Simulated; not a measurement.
# F6KRb2Bi, PBE: a self-consistent calculation at fixed positions

Program: an electronic-structure code (development build), plane waves with its own PAW datasets. The cell is disordered. It was generated, and needn't be a real material.

## Input

Lengths are in Å, energies in eV and positions fractional. Keys for the starting density, mixing and convergence are left out.

```yaml
crystal:
  lattice:
    - [4.836613, -0.178278, -0.463324]
    - [0.357696, 7.528516, 0.400882]
    - [-0.45093, -0.250234, 6.475155]
  atoms:
    - { symbol: F, position: [0.222706, 0.370427, 0.478288] }
    - { symbol: F, position: [0.160787, 0.30432, 0.194698] }
    - { symbol: F, position: [0.077415, 0.951485, 0.872366] }
    - { symbol: F, position: [0.574279, 0.458205, 0.49976] }
    - { symbol: F, position: [0.42075, 0.986454, 0.661859] }
    - { symbol: F, position: [0.278831, 0.06326, 0.125662] }
    - { symbol: K, position: [0.580589, 0.776199, 0.003985] }
    - { symbol: Rb, position: [0.614107, 0.291054, 0.90956] }
    - { symbol: Rb, position: [0.876353, 0.06825, 0.448276] }
    - { symbol: Bi, position: [0.210527, 0.675938, 0.387453] }
kpoints:
  mp_grid: { grid: [4, 3, 3], shift: [0.0, 0.0, 0.5] }
magnetization:
  spin_polarized: false
scf:
  occupations: { method: fermi_dirac }
  lower_state_search: "off"
hamiltonian:
  pseudopotentials: { kind: paw }
  xc: pbe
basis:
  ecutwfc: 420
```

## Result

- Free energy: -25315.3587 eV per cell, -2531.5359 eV per atom (its zero depends on the PAW datasets)
- Energy extrapolated to zero smearing: -25315.2075 eV per cell
- Valence electrons: 84
- k-points at the start of the run: 19
- Spin: not polarised

Electrons near each atom are the smooth valence density's integral over a sphere (radii in Å: F 0.96, K 1.40, Rb 1.40, Bi 1.40). The spheres may overlap, only waves up to 11 Å⁻¹ are summed, and the values aren't ionic charges.

| Atom | Electrons |
|---|---|
| F 1 | 6.60 |
| F 2 | 6.55 |
| F 3 | 6.57 |
| F 4 | 6.60 |
| F 5 | 6.61 |
| F 6 | 6.54 |
| K 7 | 7.82 |
| Rb 8 | 7.44 |
| Rb 9 | 7.46 |
| Bi 10 | 12.51 |

Long-wave Fourier components of the smooth valence density, as its integral over the cell times exp(-iG·r), in electrons:

| h k l | d, Å | Re | Im |
|---|---|---|---|
| 0 1 0 | 7.547 | 6.72 | -4.34 |
| 0 0 1 | 6.409 | -8.02 | -8.06 |
| 0 1 1 | 4.915 | 12.2 | 9.03 |
| 0 1 -1 | 4.856 | 14.0 | -9.01 |
| 1 0 0 | 4.797 | -5.82 | -20.3 |
| 1 0 -1 | 4.181 | 9.25 | 14.8 |
| 1 1 0 | 4.062 | 6.05 | -2.26 |
| 1 -1 0 | 4.035 | 3.81 | 0.84 |
| 0 2 0 | 3.773 | 2.95 | 6.07 |
| 1 -1 -1 | 3.659 | -6.33 | -6.88 |
| 1 1 -1 | 3.655 | -10.4 | -18.0 |
| 1 0 1 | 3.572 | -13.9 | -1.75 |
| 0 2 1 | 3.269 | -19.5 | 13.9 |
| 1 1 1 | 3.244 | -5.68 | -7.88 |

This state isn't known to be the ground state.
